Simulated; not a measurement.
# B4COCl6, r2SCAN: a self-consistent calculation at fixed positions

Program: an electronic-structure code (development build), plane waves with its own PAW datasets. The cell matches entry 7111137 of the Crystallography Open Database, at 0.982 times its volume per atom.

## Input

Lengths are in Å, energies in eV and positions fractional. Keys for the starting density, mixing and convergence are left out.

```yaml
crystal:
  lattice:
    - [5.54116089, 3.19919297, 2.51332149]
    - [-5.54116089, 3.19919297, 2.51332149]
    - [0.0, -6.39838594, 2.51332149]
  atoms:
    - { symbol: B, position: [0.3011, 0.301, 0.3011] }
    - { symbol: B, position: [0.3183, 0.3183, 0.0671] }
    - { symbol: B, position: [0.0671, 0.3183, 0.3183] }
    - { symbol: B, position: [0.3183, 0.0671, 0.3183] }
    - { symbol: C, position: [0.5047, 0.5046, 0.5047] }
    - { symbol: O, position: [0.6484, 0.6483, 0.6484] }
    - { symbol: Cl, position: [0.11823, 0.11824, 0.79823] }
    - { symbol: Cl, position: [0.79823, 0.11823, 0.11824] }
    - { symbol: Cl, position: [0.11824, 0.79823, 0.11823] }
    - { symbol: Cl, position: [0.5373, 0.5373, 0.0806] }
    - { symbol: Cl, position: [0.0806, 0.5373, 0.5373] }
    - { symbol: Cl, position: [0.5373, 0.0806, 0.5373] }
kpoints:
  mp_grid: { grid: [3, 3, 3], shift: [0.5, 0.5, 0.5] }
magnetization:
  spin_polarized: false
scf:
  occupations: { method: fermi_dirac, width: 0.0143 }
  lower_state_search: "off"
hamiltonian:
  pseudopotentials: { kind: paw }
  xc: r2scan
basis:
  ecutwfc: 500
```

## Result

- Free energy: -7954.3929 eV per cell, -662.8661 eV per atom (its zero depends on the PAW datasets)
- Energy extrapolated to zero smearing: -7954.3929 eV per cell
- Valence electrons: 64
- k-points at the start of the run: 10
- Spin: not polarised

Electrons near each atom are the smooth valence density's integral over a sphere (radii in Å: B 1.15, C 1.06, O 0.95, Cl 1.28). The spheres may overlap, only waves up to 11 Å⁻¹ are summed, and the values aren't ionic charges.

| Atom | Electrons |
|---|---|
| B 1 | 3.85 |
| B 2 | 3.38 |
| B 3 | 3.38 |
| B 4 | 3.38 |
| C 5 | 5.28 |
| O 6 | 6.11 |
| Cl 7 | 6.37 |
| Cl 8 | 6.37 |
| Cl 9 | 6.37 |
| Cl 10 | 6.38 |
| Cl 11 | 6.38 |
| Cl 12 | 6.38 |

Long-wave Fourier components of the smooth valence density, as its integral over the cell times exp(-iG·r), in electrons:

| h k l | d, Å | Re | Im |
|---|---|---|---|
| 0 0 1 | 5.929 | -3.05 | -5.53 |
| 1 0 0 | 5.929 | -3.05 | -5.53 |
| 0 1 0 | 5.929 | -3.05 | -5.54 |
| 1 0 -1 | 5.541 | 8.90 | 0.00 |
| 0 1 -1 | 5.541 | 8.90 | 0.01 |
| 1 -1 0 | 5.541 | 8.90 | -0.01 |
| 1 -1 -1 | 4.048 | 6.98 | -4.24 |
| 1 1 -1 | 4.048 | 6.98 | 4.24 |
| 1 -1 1 | 4.048 | 6.98 | 4.25 |
| 0 1 1 | 3.509 | 1.54 | -0.60 |
| 1 1 0 | 3.509 | 1.54 | -0.60 |
| 1 0 1 | 3.509 | 1.54 | -0.60 |
| 1 0 -2 | 3.269 | -14.0 | -1.81 |
| 2 0 -1 | 3.269 | -14.0 | 1.81 |

This state isn't known to be the ground state.
